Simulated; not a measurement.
# B2C4N2, r2SCAN: a self-consistent calculation at fixed positions

Program: an electronic-structure code (development build), plane waves with its own PAW datasets. The cell is a known structure type with other elements put in, at an estimated volume, with no exact symmetry. It was generated, and needn't be a real material.

## Input

Lengths are in Å, energies in eV and positions fractional. Keys for the starting density, mixing and convergence are left out.

```yaml
crystal:
  lattice:
    - [2.57334009, -0.00036226, -0.00143298]
    - [-0.00071749, 5.09847363, -0.0054961]
    - [-0.00203307, -0.00393869, 3.65893326]
  atoms:
    - { symbol: B, position: [0.489622, 0.001417, 0.102748] }
    - { symbol: B, position: [0.470031, 0.503306, 0.136159] }
    - { symbol: C, position: [0.98614, 0.994869, 0.862277] }
    - { symbol: C, position: [0.991119, 0.485468, 0.866357] }
    - { symbol: C, position: [0.004234, 0.246923, 0.636108] }
    - { symbol: C, position: [0.987389, 0.752441, 0.623813] }
    - { symbol: "N", position: [0.492888, 0.244667, 0.362725] }
    - { symbol: "N", position: [0.505971, 0.760609, 0.378911] }
kpoints:
  mp_grid: { grid: [7, 4, 5], shift: [0.0, 0.0, 0.0] }
magnetization:
  spin_polarized: false
scf:
  occupations: { method: tetrahedron }
  lower_state_search: "off"
hamiltonian:
  pseudopotentials: { kind: paw }
  xc: r2scan
basis:
  ecutwfc: 500
```

## Result

- Free energy: -2090.0719 eV per cell, -261.2590 eV per atom (its zero depends on the PAW datasets)
- Valence electrons: 32
- k-points at the start of the run: 71
- Spin: not polarised

Electrons near each atom are the smooth valence density's integral over a sphere (radii in Å: B 1.15, C 1.06, N 1.02). The spheres may overlap, only waves up to 11 Å⁻¹ are summed, and the values aren't ionic charges.

| Atom | Electrons |
|---|---|
| B 1 | 4.31 |
| B 2 | 4.13 |
| C 3 | 4.81 |
| C 4 | 4.62 |
| C 5 | 4.46 |
| C 6 | 4.46 |
| N 7 | 5.35 |
| N 8 | 5.41 |

Long-wave Fourier components of the smooth valence density, as the integral over the cell of the density times exp(-iG·r), in electrons:

| h k l | d, Å | Re | Im |
|---|---|---|---|
| 0 1 0 | 5.098 | 0.56 | -0.19 |
| 0 0 1 | 3.659 | -2.36 | 0.31 |
| 0 1 -1 | 2.976 | -0.11 | -0.51 |
| 0 1 1 | 2.970 | -0.15 | -0.36 |
| 1 0 0 | 2.573 | -0.23 | 0.10 |
| 0 2 0 | 2.549 | -3.03 | 0.62 |
| 1 -1 0 | 2.298 | 0.17 | 0.26 |
| 1 1 0 | 2.297 | -0.55 | 0.05 |
| 1 0 -1 | 2.106 | 2.69 | -8.44 |
| 1 0 1 | 2.104 | 2.01 | 8.39 |
| 0 2 -1 | 2.094 | 8.04 | -2.57 |
| 0 2 1 | 2.090 | 7.65 | 2.81 |
| 1 1 -1 | 1.947 | -0.03 | -0.08 |
| 1 -1 -1 | 1.946 | 0.06 | -0.10 |

This state isn't known to be the ground state.
